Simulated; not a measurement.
# Eu2Pt10, PBE +U: a self-consistent calculation at fixed positions

Program: an electronic-structure code (development build), plane waves with its own PAW datasets. The cell is a known structure type with other elements put in, at an estimated volume. It was generated, and needn't be a real material.

## Input

Lengths are in Å, energies in eV and positions fractional. Keys for the starting density, mixing and convergence are left out.

```yaml
crystal:
  lattice:
    - [0.0, 9.21938279, 0.0]
    - [5.32281791, 0.0, 0.0]
    - [0.0, 0.0, 4.36435212]
  atoms:
    - { symbol: Eu, position: [0.0, 0.0, 0.0], spin: 7.0 }
    - { symbol: Eu, position: [0.5, 0.5, 0.0], spin: -7.0 }
    - { symbol: Pt, position: [0.0, 0.5, 0.5] }
    - { symbol: Pt, position: [0.5, 0.0, 0.5] }
    - { symbol: Pt, position: [0.25, 0.25, 0.5] }
    - { symbol: Pt, position: [0.75, 0.75, 0.5] }
    - { symbol: Pt, position: [0.25, 0.75, 0.5] }
    - { symbol: Pt, position: [0.75, 0.25, 0.5] }
    - { symbol: Pt, position: [0.33335, 0.99995, 0.0] }
    - { symbol: Pt, position: [0.83335, 0.49995, 0.0] }
    - { symbol: Pt, position: [0.16665, 0.49995, 0.0] }
    - { symbol: Pt, position: [0.66665, 0.99995, 0.0] }
kpoints:
  mp_grid: { grid: [2, 4, 4], shift: [0.0, 0.5, 0.5] }
magnetization:
  spin_polarized: true
scf:
  occupations: { method: fermi_dirac }
hamiltonian:
  pseudopotentials: { kind: paw }
  xc: pbe
  hubbard:
    projectors: all-electron-ortho-atomic
    sites: [{ species: Eu, l: f, u: 8.15, j: 0.82 }]
basis:
  ecutwfc: 420
```

## Result

- Free energy: -142768.7881 eV per cell, -11897.3990 eV per atom (its zero depends on the PAW datasets)
- Energy extrapolated to zero smearing: -142768.6815 eV per cell
- Valence electrons: 214
- k-points at the start of the run: 8
- Spin: collinear

Electrons near each atom are the smooth valence density's integral over a sphere (radii in Å: Eu 1.40, Pt 1.40). The spheres may overlap, only waves up to 11 Å⁻¹ are summed, and the values aren't ionic charges. The spin moments are the program's own, from other spheres that don't overlap.

| Atom | Electrons | Spin moment, μB |
|---|---|---|
| Eu 1 | 14.93 | 6.87 |
| Eu 2 | 14.93 | -6.87 |
| Pt 3 | 17.20 | -0.01 |
| Pt 4 | 17.20 | 0.01 |
| Pt 5 | 17.19 | 0.00 |
| Pt 6 | 17.19 | 0.00 |
| Pt 7 | 17.19 | 0.00 |
| Pt 8 | 17.19 | 0.00 |
| Pt 9 | 17.16 | 0.00 |
| Pt 10 | 17.16 | 0.00 |
| Pt 11 | 17.16 | 0.00 |
| Pt 12 | 17.16 | 0.00 |

Long-wave Fourier components of the smooth valence density, as its integral over the cell times exp(-iG·r), in electrons:

| h k l | d, Å | Re | Im |
|---|---|---|---|
| 1 1 0 | 4.610 | -31.4 | -0.01 |
| 1 -1 0 | 4.610 | -31.4 | 0.01 |
| 2 0 0 | 4.610 | -31.4 | 0.00 |
| 0 0 1 | 4.364 | -2.39 | 0.00 |
| 1 1 1 | 3.169 | 20.5 | -0.01 |
| 1 1 -1 | 3.169 | 20.5 | -0.01 |
| 1 -1 1 | 3.169 | 20.5 | 0.01 |
| 1 -1 -1 | 3.169 | 20.5 | 0.01 |
| 2 0 1 | 3.169 | 20.4 | 0.00 |
| 2 0 -1 | 3.169 | 20.4 | 0.00 |
| 0 2 0 | 2.661 | 36.2 | 0.02 |
| 3 1 0 | 2.661 | 36.2 | 0.01 |
| 3 -1 0 | 2.661 | 36.2 | -0.01 |
| 2 2 0 | 2.305 | 46.5 | -0.01 |

This state isn't known to be the ground state.
